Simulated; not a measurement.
# Pb2V6, PBEsol with spin-orbit coupling: a self-consistent calculation at fixed positions

Program: an electronic-structure code (development build), plane waves with its own PAW datasets. The cell is strained, with displaced atoms. It was generated, and needn't be a real material.

## Input

Lengths are in Å, energies in eV and positions fractional. Keys for the starting density, mixing and convergence are left out.

```yaml
crystal:
  lattice:
    - [5.041944, 0.004999, -0.058235]
    - [0.004999, 4.915561, 0.084217]
    - [-0.058235, 0.084217, 4.976919]
  atoms:
    - { symbol: Pb, position: [0.976205, 0.991578, 0.01179] }
    - { symbol: Pb, position: [0.471766, 0.531113, 0.5185] }
    - { symbol: V, position: [0.220523, 0.004613, 0.500518], spin: 2, spin_axis: [-0.0117, 0.01692, 0.99979] }
    - { symbol: V, position: [0.486183, 0.741779, 0.970307], spin: 2, spin_axis: [-0.0117, 0.01692, 0.99979] }
    - { symbol: V, position: [0.758268, 0.992358, 0.48135], spin: 2, spin_axis: [-0.0117, 0.01692, 0.99979] }
    - { symbol: V, position: [0.515382, 0.234736, 0.003447], spin: 2, spin_axis: [-0.0117, 0.01692, 0.99979] }
    - { symbol: V, position: [0.96632, 0.490516, 0.740392], spin: 2, spin_axis: [-0.0117, 0.01692, 0.99979] }
    - { symbol: V, position: [0.003608, 0.507103, 0.239353], spin: 2, spin_axis: [-0.0117, 0.01692, 0.99979] }
kpoints:
  mp_grid: { grid: [4, 4, 4], shift: [0.0, 0.5, 0.0] }
magnetization:
  noncollinear: true
  spin_orbit: true
scf:
  occupations: { method: fermi_dirac }
hamiltonian:
  pseudopotentials: { kind: paw_fr }
  xc: pbesol
basis:
  ecutwfc: 420
```

## Result

- Free energy: -40895.4350 eV per cell, -5111.9294 eV per atom (its zero depends on the PAW datasets)
- Energy extrapolated to zero smearing: -40895.2808 eV per cell
- Valence electrons: 106
- k-points at the start of the run: 64
- Spin: spinor wavefunctions, with every site's spin moment under 0.01 μB

Electrons near each atom are the smooth valence density's integral over a sphere (radii in Å: Pb 1.40, V 1.40). The spheres may overlap, only waves up to 11 Å⁻¹ are summed, and the values aren't ionic charges.

| Atom | Electrons |
|---|---|
| Pb 1 | 12.64 |
| Pb 2 | 12.60 |
| V 3 | 12.39 |
| V 4 | 12.43 |
| V 5 | 12.41 |
| V 6 | 12.33 |
| V 7 | 12.36 |
| V 8 | 12.37 |

Long-wave Fourier components of the smooth valence density, as the integral over the cell of the density times exp(-iG·r), in electrons:

| h k l | d, Å | Re | Im |
|---|---|---|---|
| 1 0 0 | 5.041 | 2.50 | 2.05 |
| 0 0 1 | 4.974 | -0.01 | 1.01 |
| 0 1 0 | 4.913 | 0.69 | 2.76 |
| 1 0 -1 | 3.583 | -2.77 | 6.25 |
| 0 1 1 | 3.557 | -2.07 | -4.32 |
| 1 1 0 | 3.523 | 1.82 | -0.08 |
| 1 -1 0 | 3.514 | -0.92 | 2.75 |
| 1 0 1 | 3.500 | -4.03 | -0.71 |
| 0 1 -1 | 3.437 | -0.04 | 1.33 |
| 1 -1 -1 | 2.926 | -4.13 | -2.20 |
| 1 1 1 | 2.886 | 5.11 | 2.71 |
| 1 1 -1 | 2.864 | -5.90 | 1.11 |
| 1 -1 1 | 2.817 | -3.83 | -1.67 |
| 2 0 0 | 2.521 | 25.8 | 4.54 |

This state isn't known to be the ground state.
